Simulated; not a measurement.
# CoCd2Na3O6, PBE with spin-orbit coupling: a self-consistent calculation at fixed positions

Program: an electronic-structure code (development build), plane waves with its own PAW datasets. The cell is a known structure type with other elements put in, at an estimated volume. It was generated, and needn't be a real material.

## Input

Lengths are in Å, energies in eV and positions fractional. Keys for the starting density, mixing and convergence are left out.

```yaml
crystal:
  lattice:
    - [2.813465, 4.860344, 0.0]
    - [2.813465, -4.860344, 0.0]
    - [1.928726, 0.0, -5.313549]
  atoms:
    - { symbol: Co, position: [0.0, 0.0, 0.0] }
    - { symbol: Cd, position: [0.66744, 0.33256, 0.0] }
    - { symbol: Cd, position: [0.33256, 0.66744, 0.0] }
    - { symbol: Na, position: [0.5, 0.5, 0.5] }
    - { symbol: Na, position: [0.8322, 0.1678, 0.5] }
    - { symbol: Na, position: [0.1678, 0.8322, 0.5] }
    - { symbol: O, position: [0.6362, 0.9292, 0.2153] }
    - { symbol: O, position: [0.0708, 0.3638, 0.7847] }
    - { symbol: O, position: [0.3638, 0.0708, 0.7847] }
    - { symbol: O, position: [0.9292, 0.6362, 0.2153] }
    - { symbol: O, position: [0.7788, 0.7788, 0.7946] }
    - { symbol: O, position: [0.2212, 0.2212, 0.2054] }
kpoints:
  mp_grid: { grid: [4, 4, 4], shift: [0.5, 0.5, 0.5] }
magnetization:
  noncollinear: true
  spin_orbit: true
scf:
  occupations: { method: fermi_dirac }
hamiltonian:
  pseudopotentials: { kind: paw_fr }
  xc: pbe
basis:
  ecutwfc: 420
```

## Result

- Free energy: -29503.2012 eV per cell, -2458.6001 eV per atom (its zero depends on the PAW datasets)
- Energy extrapolated to zero smearing: -29503.0283 eV per cell
- Valence electrons: 120
- k-points at the start of the run: 20
- Spin: spinor wavefunctions, with every site's spin moment under 0.01 μB

Electrons near each atom are the smooth valence density's integral over a sphere (radii in Å: Co 1.39, Cd 1.40, Na 1.40, O 0.95). The spheres may overlap, only waves up to 11 Å⁻¹ are summed, and the values aren't ionic charges.

| Atom | Electrons |
|---|---|
| Co 1 | 17.14 |
| Cd 2 | 18.82 |
| Cd 3 | 18.82 |
| Na 4 | 8.46 |
| Na 5 | 8.45 |
| Na 6 | 8.45 |
| O 7 | 5.57 |
| O 8 | 5.57 |
| O 9 | 5.57 |
| O 10 | 5.57 |
| O 11 | 5.57 |
| O 12 | 5.57 |

Long-wave Fourier components of the smooth valence density, as its integral over the cell times exp(-iG·r), in electrons:

| h k l | d, Å | Re | Im |
|---|---|---|---|
| 0 0 1 | 5.314 | 33.7 | 0.00 |
| 1 -1 0 | 4.860 | 2.58 | 0.00 |
| 0 1 0 | 4.646 | 2.69 | 0.00 |
| 1 0 0 | 4.646 | 2.69 | 0.00 |
| 0 1 1 | 4.171 | 1.71 | 0.00 |
| 1 0 1 | 4.171 | 1.71 | 0.00 |
| 1 -1 1 | 3.586 | -0.08 | 0.00 |
| 1 -1 -1 | 3.586 | -0.08 | 0.00 |
| 0 1 -1 | 3.071 | -2.06 | 0.00 |
| 1 0 -1 | 3.071 | -2.06 | 0.00 |
| 1 1 1 | 2.775 | 16.2 | 0.00 |
| 1 -2 0 | 2.763 | 16.2 | 0.00 |
| 2 -1 0 | 2.763 | 16.2 | 0.00 |
| 0 1 2 | 2.678 | -4.10 | 0.00 |

A later search on this cell and these settings reached a state 11 meV per atom lower, so the state above isn't the ground state.
